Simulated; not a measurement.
# Co4Dy2, PBE: a self-consistent calculation at fixed positions

Program: an electronic-structure code (development build), plane waves with its own PAW datasets. The cell matches entry 1524188 of the Crystallography Open Database, at 0.970 times its volume per atom.

## Input

Lengths are in Å, energies in eV and positions fractional. Keys for the starting density, mixing and convergence are left out.

```yaml
crystal:
  lattice:
    - [0.0, 3.56131505, 3.56131505]
    - [3.56131505, 0.0, 3.56131505]
    - [3.56131505, 3.56131505, 0.0]
  atoms:
    - { symbol: Co, position: [0.625, 0.625, 0.625], spin: 3.0 }
    - { symbol: Co, position: [0.125, 0.625, 0.625], spin: -3.0 }
    - { symbol: Co, position: [0.625, 0.625, 0.125], spin: 3.0 }
    - { symbol: Co, position: [0.625, 0.125, 0.625], spin: -3.0 }
    - { symbol: Dy, position: [0.0, 0.0, 0.0], spin: 5.0 }
    - { symbol: Dy, position: [0.25, 0.25, 0.25], spin: -5.0 }
kpoints:
  mp_grid: { grid: [5, 5, 5], shift: [0.0, 0.0, 0.0] }
magnetization:
  spin_polarized: true
scf:
  occupations: { method: fermi_dirac }
hamiltonian:
  pseudopotentials: { kind: paw }
  xc: pbe
basis:
  ecutwfc: 420
```

## Result

- Free energy: -41716.4599 eV per cell, -6952.7433 eV per atom (its zero depends on the PAW datasets)
- Energy extrapolated to zero smearing: -41716.2309 eV per cell
- Valence electrons: 108
- k-points at the start of the run: 63 (the crystal's symmetry wasn't imposed)
- Spin: collinear
- Total spin moment of the cell: about -13.6 μB

Electrons near each atom are the smooth valence density's integral over a sphere (radii in Å: Co 1.39, Dy 1.40). The spheres may overlap, only waves up to 11 Å⁻¹ are summed, and the values aren't ionic charges. The spin moments are the program's own, from other spheres that don't overlap.

| Atom | Electrons | Spin moment, μB |
|---|---|---|
| Co 1 | 16.85 | -1.20 |
| Co 2 | 16.85 | -1.19 |
| Co 3 | 16.85 | -1.20 |
| Co 4 | 16.85 | -1.20 |
| Dy 5 | 18.03 | -4.62 |
| Dy 6 | 18.03 | -4.62 |

Long-wave Fourier components of the smooth valence density, as its integral over the cell times exp(-iG·r), in electrons:

| h k l | d, Å | Re | Im |
|---|---|---|---|
| 0 0 1 | 4.112 | -5.12 | 5.12 |
| 0 1 0 | 4.112 | -5.12 | 5.12 |
| 1 0 0 | 4.112 | -5.12 | 5.12 |
| 1 1 1 | 4.112 | -5.12 | -5.12 |
| 1 2 1 | 2.518 | 21.8 | 0.00 |
| 2 1 1 | 2.518 | 21.8 | 0.00 |
| 0 1 -1 | 2.518 | 21.8 | 0.00 |
| 1 0 -1 | 2.518 | 21.8 | 0.00 |
| 1 1 2 | 2.518 | 21.8 | 0.00 |
| 1 -1 0 | 2.518 | 21.8 | 0.00 |
| 0 1 2 | 2.148 | 23.6 | 23.6 |
| 0 2 1 | 2.148 | 23.6 | 23.6 |
| 1 0 2 | 2.148 | 23.6 | 23.6 |
| 1 1 -1 | 2.148 | 23.6 | -23.6 |

This state isn't known to be the ground state. An open f shell has many self-consistent states, and a run often ends in a higher one.
